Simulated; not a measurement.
# TeCu2NaO6, PBE: a self-consistent calculation at fixed positions

Program: an electronic-structure code (development build), plane waves with its own PAW datasets. The cell is a crystal's, with a point defect. It was generated, and needn't be a real material.

## Input

Lengths are in Å, energies in eV and positions fractional. Keys for the starting density, mixing and convergence are left out.

```yaml
crystal:
  lattice:
    - [2.69562, 4.352913, -0.092673]
    - [2.755865, -4.392539, -0.058364]
    - [2.427851, 0.004895, -5.202547]
  atoms:
    - { symbol: Te, position: [0.020902, 0.022207, 0.963598] }
    - { symbol: Cu, position: [0.666135, 0.259844, 0.033576] }
    - { symbol: Cu, position: [0.34516, 0.707916, 0.000138] }
    - { symbol: Na, position: [0.821958, 0.187488, 0.45051] }
    - { symbol: O, position: [0.342922, 0.011428, 0.791331] }
    - { symbol: O, position: [0.965637, 0.642123, 0.203697] }
    - { symbol: O, position: [0.651486, 0.971663, 0.233423] }
    - { symbol: O, position: [0.031654, 0.364904, 0.754283] }
    - { symbol: O, position: [0.739933, 0.76409, 0.844547] }
    - { symbol: O, position: [0.259614, 0.275886, 0.165888] }
kpoints:
  mp_grid: { grid: [4, 4, 4], shift: [0.5, 0.5, 0.0] }
magnetization:
  spin_polarized: false
scf:
  occupations: { method: fermi_dirac }
  lower_state_search: "off"
hamiltonian:
  pseudopotentials: { kind: paw }
  xc: pbe
basis:
  ecutwfc: 420
```

## Result

- Free energy: -25111.6329 eV per cell, -2511.1633 eV per atom (its zero depends on the PAW datasets)
- Energy extrapolated to zero smearing: -25111.5688 eV per cell
- Valence electrons: 99
- k-points at the start of the run: 32
- Spin: not polarised

Electrons near each atom are the smooth valence density's integral over a sphere (radii in Å: Te 1.40, Cu 1.40, Na 1.40, O 0.95). The spheres may overlap, only waves up to 11 Å⁻¹ are summed, and the values aren't ionic charges.

| Atom | Electrons |
|---|---|
| Te 1 | 15.68 |
| Cu 2 | 19.75 |
| Cu 3 | 19.79 |
| Na 4 | 8.84 |
| O 5 | 5.93 |
| O 6 | 5.70 |
| O 7 | 5.86 |
| O 8 | 5.72 |
| O 9 | 5.74 |
| O 10 | 5.61 |

Long-wave Fourier components of the smooth valence density, as its integral over the cell times exp(-iG·r), in electrons:

| h k l | d, Å | Re | Im |
|---|---|---|---|
| 0 0 1 | 5.133 | 47.8 | -3.28 |
| 1 -1 0 | 4.372 | -17.0 | 10.5 |
| 0 1 0 | 4.289 | 12.4 | -8.31 |
| 1 0 0 | 4.229 | 1.12 | 5.88 |
| 0 1 1 | 4.191 | -1.00 | 8.78 |
| 1 0 1 | 4.163 | -1.92 | -3.86 |
| 1 -1 1 | 3.343 | -4.73 | 2.85 |
| 1 -1 -1 | 3.314 | -4.24 | -8.17 |
| 0 1 -1 | 2.798 | 6.29 | 3.45 |
| 1 0 -1 | 2.773 | -14.9 | -9.26 |
| 1 1 1 | 2.725 | 33.9 | -2.02 |
| 1 0 2 | 2.718 | -9.61 | 8.94 |
| 0 1 2 | 2.718 | -4.19 | 4.20 |
| 0 0 2 | 2.567 | 19.8 | 1.09 |

This state isn't known to be the ground state.
